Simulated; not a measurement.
# S8Ga2In2Cd2, r2SCAN: a self-consistent calculation at fixed positions

Program: an electronic-structure code (development build), plane waves with its own PAW datasets. The cell is strained, with displaced atoms. It was generated, and needn't be a real material.

## Input

Lengths are in Å, energies in eV and positions fractional. Keys for the starting density, mixing and convergence are left out.

```yaml
crystal:
  lattice:
    - [6.024794, 3.444499, -0.103288]
    - [-1.95116, 3.345592, 0.013344]
    - [-0.189545, -0.059351, 13.145561]
  atoms:
    - { symbol: S, position: [0.952165, 0.001074, 0.321815] }
    - { symbol: S, position: [0.496716, 0.579893, 0.333491] }
    - { symbol: S, position: [0.210297, 0.492485, 0.103693] }
    - { symbol: S, position: [0.598965, 0.026012, 0.107006] }
    - { symbol: Ga, position: [0.141903, 0.458496, 0.26608] }
    - { symbol: Ga, position: [0.668446, 0.965357, 0.290958] }
    - { symbol: In, position: [0.210238, 0.563972, 0.801319] }
    - { symbol: In, position: [0.703313, 0.011823, 0.811598] }
    - { symbol: Cd, position: [0.002196, 0.069162, 0.527358] }
    - { symbol: Cd, position: [0.495242, 0.482982, 0.556622] }
    - { symbol: S, position: [0.324506, 0.013065, 0.940919] }
    - { symbol: S, position: [0.8411, 0.560405, 0.926811] }
    - { symbol: S, position: [0.201225, 0.527992, 0.593305] }
    - { symbol: S, position: [0.641187, 0.032111, 0.610972] }
kpoints:
  mp_grid: { grid: [3, 5, 2], shift: [0.0, 0.0, 0.0] }
magnetization:
  spin_polarized: false
scf:
  occupations: { method: gaussian, width: 0.0593 }
  lower_state_search: "off"
hamiltonian:
  pseudopotentials: { kind: paw }
  xc: r2scan
basis:
  ecutwfc: 500
```

## Result

- Free energy: -42586.2798 eV per cell, -3041.8771 eV per atom (its zero depends on the PAW datasets)
- Energy extrapolated to zero smearing: -42586.2717 eV per cell
- Valence electrons: 140
- k-points at the start of the run: 16
- Spin: not polarised

Electrons near each atom are the smooth valence density's integral over a sphere (radii in Å: S 1.32, Ga 1.40, In 1.40, Cd 1.40). The spheres may overlap, only waves up to 11 Å⁻¹ are summed, and the values aren't ionic charges.

| Atom | Electrons |
|---|---|
| S 1 | 5.59 |
| S 2 | 5.51 |
| S 3 | 5.09 |
| S 4 | 4.98 |
| Ga 5 | 12.01 |
| Ga 6 | 12.72 |
| In 7 | 11.25 |
| In 8 | 11.27 |
| Cd 9 | 18.68 |
| Cd 10 | 19.31 |
| S 11 | 5.01 |
| S 12 | 5.07 |
| S 13 | 5.65 |
| S 14 | 5.60 |

Long-wave Fourier components of the smooth valence density, as the integral over the cell of the density times exp(-iG·r), in electrons:

| h k l | d, Å | Re | Im |
|---|---|---|---|
| 0 0 1 | 13.141 | -28.0 | 2.97 |
| 1 0 0 | 6.937 | -3.34 | -1.62 |
| 0 0 2 | 6.571 | -1.39 | 0.97 |
| 1 0 -1 | 6.211 | -2.17 | 2.37 |
| 1 0 1 | 6.061 | 0.75 | -5.98 |
| 1 0 -2 | 4.843 | 7.91 | -9.98 |
| 1 0 2 | 4.702 | -7.20 | 4.79 |
| 0 0 3 | 4.380 | -18.4 | 39.2 |
| 0 1 0 | 3.873 | -0.03 | -3.70 |
| 1 0 -3 | 3.754 | -7.05 | 6.51 |
| 0 1 1 | 3.721 | -0.47 | 5.16 |
| 0 1 -1 | 3.708 | 1.09 | 10.5 |
| 1 0 3 | 3.655 | -7.79 | 3.23 |
| 2 0 0 | 3.469 | 5.39 | -28.3 |

This state isn't known to be the ground state.
